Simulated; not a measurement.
# Sm3Pd3Hg3, r2SCAN +U: a self-consistent calculation at fixed positions

Program: an electronic-structure code (development build), plane waves with its own PAW datasets. The cell is strained, with displaced atoms. It was generated, and needn't be a real material.

## Input

Lengths are in Å, energies in eV and positions fractional. Keys for the starting density, mixing and convergence are left out.

```yaml
crystal:
  lattice:
    - [3.984809, 6.899309, 0.020912]
    - [-3.883265, 6.840682, -0.004158]
    - [0.012534, 0.004836, 3.933863]
  atoms:
    - { symbol: Sm, position: [0.599255, 0.394619, 0.468241] }
    - { symbol: Sm, position: [0.404625, 0.007928, 0.52065] }
    - { symbol: Sm, position: [0.014829, 0.590562, 0.457299] }
    - { symbol: Pd, position: [0.007225, 0.995011, 0.484445] }
    - { symbol: Pd, position: [0.324521, 0.34161, 0.016997] }
    - { symbol: Pd, position: [0.659953, 0.687922, 0.001174] }
    - { symbol: Hg, position: [0.23869, 0.741675, 0.996325] }
    - { symbol: Hg, position: [0.729595, 0.017202, 0.992998] }
    - { symbol: Hg, position: [0.991223, 0.260765, 0.968993] }
kpoints:
  mp_grid: { grid: [3, 3, 5], shift: [0.5, 0.5, 0.5] }
magnetization:
  spin_polarized: false
scf:
  occupations: { method: fermi_dirac, width: 0.06 }
hamiltonian:
  pseudopotentials: { kind: paw }
  xc: r2scan
  hubbard:
    projectors: all-electron-ortho-atomic
    sites: [{ species: Hg, l: d, u_eff: 5.51 }]
basis:
  ecutwfc: 500
```

## Result

- Free energy: -87205.5890 eV per cell, -9689.5099 eV per atom (its zero depends on the PAW datasets)
- Energy extrapolated to zero smearing: -87205.4895 eV per cell
- Valence electrons: 162
- k-points at the start of the run: 23
- Spin: not polarised

Electrons near each atom are the smooth valence density's integral over a sphere (radii in Å: Sm 1.40, Pd 1.40, Hg 1.40). The spheres may overlap, only waves up to 11 Å⁻¹ are summed, and the values aren't ionic charges.

| Atom | Electrons |
|---|---|
| Sm 1 | 13.65 |
| Sm 2 | 13.66 |
| Sm 3 | 13.68 |
| Pd 4 | 17.33 |
| Pd 5 | 17.37 |
| Pd 6 | 17.28 |
| Hg 7 | 18.71 |
| Hg 8 | 18.70 |
| Hg 9 | 18.68 |

Eigenvalues of the Hubbard occupation matrices (for one spin):

- Hg 7 5d: 0.99 0.99 0.99 0.99 1.00
- Hg 8 5d: 0.99 0.99 0.99 0.99 1.00
- Hg 9 5d: 0.99 0.99 0.99 0.99 1.00

Long-wave Fourier components of the smooth valence density, as its integral over the cell times exp(-iG·r), in electrons:

| h k l | d, Å | Re | Im |
|---|---|---|---|
| 1 0 0 | 6.871 | 8.38 | -1.66 |
| 1 1 0 | 6.869 | 7.19 | 4.60 |
| 0 1 0 | 6.784 | 8.32 | -1.73 |
| 2 1 0 | 3.984 | 18.0 | -9.63 |
| 0 0 1 | 3.934 | 27.2 | -2.65 |
| 1 -1 0 | 3.934 | 5.86 | 10.4 |
| 1 2 0 | 3.933 | 11.0 | 5.26 |
| 2 0 0 | 3.436 | 2.59 | -8.43 |
| 2 2 0 | 3.435 | 4.50 | 3.76 |
| 1 0 1 | 3.424 | -6.42 | 1.45 |
| 1 1 1 | 3.417 | -1.86 | 0.37 |
| 1 1 -1 | 3.410 | -12.7 | 2.76 |
| 0 1 -1 | 3.409 | -8.46 | -4.06 |
| 1 0 -1 | 3.404 | -6.30 | 1.44 |

This state isn't known to be the ground state.
